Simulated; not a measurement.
# ReCu5, r2SCAN +U with spin-orbit coupling: a self-consistent calculation at fixed positions

Program: an electronic-structure code (development build), plane waves with its own PAW datasets. The cell is a known structure type with other elements put in, at an estimated volume. It was generated, and needn't be a real material.

## Input

Lengths are in Å, energies in eV and positions fractional. Keys for the starting density, mixing and convergence are left out.

```yaml
crystal:
  lattice:
    - [0.0, 3.381228, 3.381228]
    - [3.381228, 0.0, 3.381228]
    - [3.381228, 3.381228, 0.0]
  atoms:
    - { symbol: Re, position: [0.0, 0.0, 0.0], spin: 2, spin_axis: [-0.88374, 0.46683, 0.03273] }
    - { symbol: Cu, position: [0.625, 0.625, 0.625], spin: 1, spin_axis: [-0.88374, 0.46683, 0.03273] }
    - { symbol: Cu, position: [0.125, 0.625, 0.625], spin: 1, spin_axis: [-0.88374, 0.46683, 0.03273] }
    - { symbol: Cu, position: [0.625, 0.625, 0.125], spin: 1, spin_axis: [-0.88374, 0.46683, 0.03273] }
    - { symbol: Cu, position: [0.625, 0.125, 0.625], spin: 1, spin_axis: [-0.88374, 0.46683, 0.03273] }
    - { symbol: Cu, position: [0.25, 0.25, 0.25], spin: 1, spin_axis: [-0.88374, 0.46683, 0.03273] }
kpoints:
  mp_grid: { grid: [5, 5, 5], shift: [0.0, 0.0, 0.0] }
magnetization:
  noncollinear: true
  spin_orbit: true
scf:
  occupations: { method: gaussian, width: 0.0374 }
hamiltonian:
  pseudopotentials: { kind: paw_fr }
  xc: r2scan
  hubbard:
    projectors: all-electron-ortho-atomic
    sites:
      - { species: Cu, l: d, u_eff: 6.34 }
      - { species: Re, l: d, u_eff: 2.15 }
basis:
  ecutwfc: 500
```

## Result

- Free energy: -43996.8520 eV per cell, -7332.8087 eV per atom (its zero depends on the PAW datasets)
- Energy extrapolated to zero smearing: -43996.8511 eV per cell
- Valence electrons: 110
- k-points at the start of the run: 125
- Spin: spinor wavefunctions
- Total spin moment of the cell: about (-2.6, 1.4, 0.1) μB

Electrons near each atom are the smooth valence density's integral over a sphere (radii in Å: Re 1.40, Cu 1.40). The spheres may overlap, only waves up to 11 Å⁻¹ are summed, and the values aren't ionic charges. The spin moments are the program's own, under a smooth weight round each atom that overlaps its neighbours', so an atom can show some of a neighbour's spin and they needn't add up to the total.

| Atom | Electrons | Spin moment (x, y, z), μB |
|---|---|---|
| Re 1 | 13.27 | -1.96, 1.03, 0.07 |
| Cu 2 | 19.05 | -0.02, 0.01, 0.00 |
| Cu 3 | 19.05 | -0.02, 0.01, 0.00 |
| Cu 4 | 19.05 | -0.02, 0.01, 0.00 |
| Cu 5 | 19.05 | -0.02, 0.01, 0.00 |
| Cu 6 | 18.59 | -0.03, 0.01, 0.00 |

Eigenvalues of the Hubbard occupation matrices (spin and orbital together):

- Re 1 5d: 0.22 0.24 0.26 0.29 0.32 0.91 0.92 0.93 0.93 0.94
- Cu 2 3d: 0.98 0.98 0.98 0.98 0.99 0.99 0.99 0.99 0.99 0.99
- Cu 3 3d: 0.98 0.98 0.98 0.98 0.99 0.99 0.99 0.99 0.99 0.99
- Cu 4 3d: 0.98 0.98 0.98 0.98 0.99 0.99 0.99 0.99 0.99 0.99
- Cu 5 3d: 0.98 0.98 0.98 0.98 0.99 0.99 0.99 0.99 0.99 0.99
- Cu 6 3d: 0.98 0.98 0.98 0.98 0.98 0.99 0.99 0.99 0.99 0.99

Long-wave Fourier components of the smooth valence density, as its integral over the cell times exp(-iG·r), in electrons:

| h k l | d, Å | Re | Im |
|---|---|---|---|
| 0 0 1 | 3.904 | -12.5 | 6.67 |
| 0 1 0 | 3.904 | -12.5 | 6.67 |
| 1 0 0 | 3.904 | -12.5 | 6.67 |
| 1 1 1 | 3.904 | -12.5 | -6.67 |
| 0 1 1 | 3.381 | -6.19 | 0.00 |
| 1 0 1 | 3.381 | -6.19 | 0.00 |
| 1 1 0 | 3.381 | -6.19 | 0.00 |
| 0 1 -1 | 2.391 | 19.1 | 0.00 |
| 1 0 -1 | 2.391 | 19.1 | 0.00 |
| 1 1 2 | 2.391 | 19.1 | 0.00 |
| 1 -1 0 | 2.391 | 19.1 | 0.00 |
| 1 2 1 | 2.391 | 19.1 | 0.00 |
| 2 1 1 | 2.391 | 19.1 | 0.00 |
| 0 1 2 | 2.039 | 21.1 | 28.0 |

This state isn't known to be the ground state.
